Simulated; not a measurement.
# Pt3Zn, PBE: a self-consistent calculation at fixed positions

Program: an electronic-structure code (development build), plane waves with its own PAW datasets. The cell is strained, with displaced atoms. It was generated, and needn't be a real material.

## Input

Lengths are in Å, energies in eV and positions fractional. Keys for the starting density, mixing and convergence are left out.

```yaml
crystal:
  lattice:
    - [4.017324, 0.024918, -0.108418]
    - [0.024918, 3.832867, 0.026119]
    - [-0.108418, 0.026119, 3.709491]
  atoms:
    - { symbol: Pt, position: [0.94365, 0.506241, 0.632329] }
    - { symbol: Pt, position: [0.534295, 0.968568, 0.518647] }
    - { symbol: Pt, position: [0.526804, 0.510232, 0.956951] }
    - { symbol: Zn, position: [0.073669, 0.001312, 0.974911] }
kpoints:
  mp_grid: { grid: [5, 5, 5], shift: [0.0, 0.0, 0.5] }
magnetization:
  spin_polarized: false
scf:
  occupations: { method: gaussian, width: 0.0334 }
  lower_state_search: "off"
hamiltonian:
  pseudopotentials: { kind: paw }
  xc: pbe
basis:
  ecutwfc: 420
```

## Result

- Free energy: -40884.3595 eV per cell, -10221.0899 eV per atom (its zero depends on the PAW datasets)
- Energy extrapolated to zero smearing: -40884.3586 eV per cell
- Valence electrons: 66
- k-points at the start of the run: 63
- Spin: not polarised

Electrons near each atom are the smooth valence density's integral over a sphere (radii in Å: Pt 1.40, Zn 1.40). The spheres may overlap, only waves up to 11 Å⁻¹ are summed, and the values aren't ionic charges.

| Atom | Electrons |
|---|---|
| Pt 1 | 17.85 |
| Pt 2 | 17.43 |
| Pt 3 | 17.80 |
| Zn 4 | 11.94 |

Long-wave Fourier components of the smooth valence density, as its integral over the cell times exp(-iG·r), in electrons:

| h k l | d, Å | Re | Im |
|---|---|---|---|
| 1 0 0 | 4.012 | -5.10 | 5.43 |
| 0 1 0 | 3.832 | -3.71 | 3.84 |
| 0 0 1 | 3.705 | 0.23 | 15.8 |
| 1 0 -1 | 2.802 | 3.72 | -10.8 |
| 1 1 0 | 2.790 | -2.70 | -8.97 |
| 1 -1 0 | 2.753 | -1.23 | -4.38 |
| 0 1 1 | 2.683 | -5.13 | -8.99 |
| 1 0 1 | 2.649 | -1.46 | -2.04 |
| 0 1 -1 | 2.645 | -3.69 | 5.65 |
| 1 -1 -1 | 2.264 | 23.0 | -1.85 |
| 1 1 -1 | 2.260 | 23.3 | -0.05 |
| 1 1 1 | 2.199 | 27.7 | -6.50 |
| 1 -1 1 | 2.160 | 26.4 | -7.52 |
| 2 0 0 | 2.006 | 20.6 | -5.68 |

This state isn't known to be the ground state.
